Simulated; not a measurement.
# Pd4C4Cd2, a composed functional: a self-consistent calculation at fixed positions

Program: an electronic-structure code (development build), plane waves with its own PAW datasets. The cell is a known structure type with other elements put in, then strained and with its atoms displaced. It was generated, and needn't be a real material.

## Input

Lengths are in Å, energies in eV and positions fractional. Keys for the starting density, mixing and convergence are left out.

```yaml
crystal:
  lattice:
    - [6.731537, -0.0472, -0.035454]
    - [-0.0472, 6.457967, 0.138172]
    - [-0.016406, 0.063938, 3.04659]
  atoms:
    - { symbol: Pd, position: [0.375074, 0.872108, 0.981945] }
    - { symbol: Pd, position: [0.125786, 0.372962, 0.998706] }
    - { symbol: Pd, position: [0.633338, 0.126659, 0.00034] }
    - { symbol: Pd, position: [0.874279, 0.6318, 0.996249] }
    - { symbol: C, position: [0.167984, 0.672983, 0.495503] }
    - { symbol: C, position: [0.327972, 0.166628, 0.498992] }
    - { symbol: C, position: [0.823664, 0.335443, 0.503199] }
    - { symbol: C, position: [0.660929, 0.831728, 0.487369] }
    - { symbol: Cd, position: [0.000249, 0.001198, 0.00401] }
    - { symbol: Cd, position: [0.493572, 0.5046, 0.98857] }
kpoints:
  mp_grid: { grid: [3, 3, 6], shift: [0.0, 0.5, 0.5] }
magnetization:
  spin_polarized: false
scf:
  occupations: { method: fermi_dirac }
  lower_state_search: "off"
hamiltonian:
  pseudopotentials: { kind: paw }
  xc: { exchange: r2scan, correlation: pbesol }
basis:
  ecutwfc: 500
```

## Result

- Free energy: -45523.5380 eV per cell, -4552.3538 eV per atom (its zero depends on the PAW datasets)
- Energy extrapolated to zero smearing: -45523.4628 eV per cell
- Valence electrons: 128
- k-points at the start of the run: 27
- Spin: not polarised

Electrons near each atom are the smooth valence density's integral over a sphere (radii in Å: Pd 1.40, C 1.06, Cd 1.40). The spheres may overlap, only waves up to 11 Å⁻¹ are summed, and the values aren't ionic charges.

| Atom | Electrons |
|---|---|
| Pd 1 | 17.48 |
| Pd 2 | 17.43 |
| Pd 3 | 17.44 |
| Pd 4 | 17.42 |
| C 5 | 3.30 |
| C 6 | 3.29 |
| C 7 | 3.30 |
| C 8 | 3.31 |
| Cd 9 | 18.90 |
| Cd 10 | 18.87 |

Long-wave Fourier components of the smooth valence density, as its integral over the cell times exp(-iG·r), in electrons:

| h k l | d, Å | Re | Im |
|---|---|---|---|
| 1 0 0 | 6.731 | 0.31 | -0.21 |
| 0 1 0 | 6.453 | 0.37 | 0.92 |
| 1 -1 0 | 4.691 | 1.37 | 1.94 |
| 1 1 0 | 4.626 | 1.85 | 0.22 |
| 2 0 0 | 3.365 | 21.8 | 0.88 |
| 0 2 0 | 3.227 | 20.9 | -0.89 |
| 0 0 1 | 3.044 | 65.1 | 2.10 |
| 2 -1 0 | 3.001 | 26.5 | -2.51 |
| 2 1 0 | 2.967 | -27.3 | 0.56 |
| 1 -2 0 | 2.925 | -26.5 | -0.79 |
| 1 2 0 | 2.894 | 25.6 | -0.73 |
| 0 1 1 | 2.799 | -0.68 | -0.26 |
| 1 0 -1 | 2.784 | -0.29 | 1.71 |
| 1 0 1 | 2.763 | 1.40 | -1.83 |

This state isn't known to be the ground state.
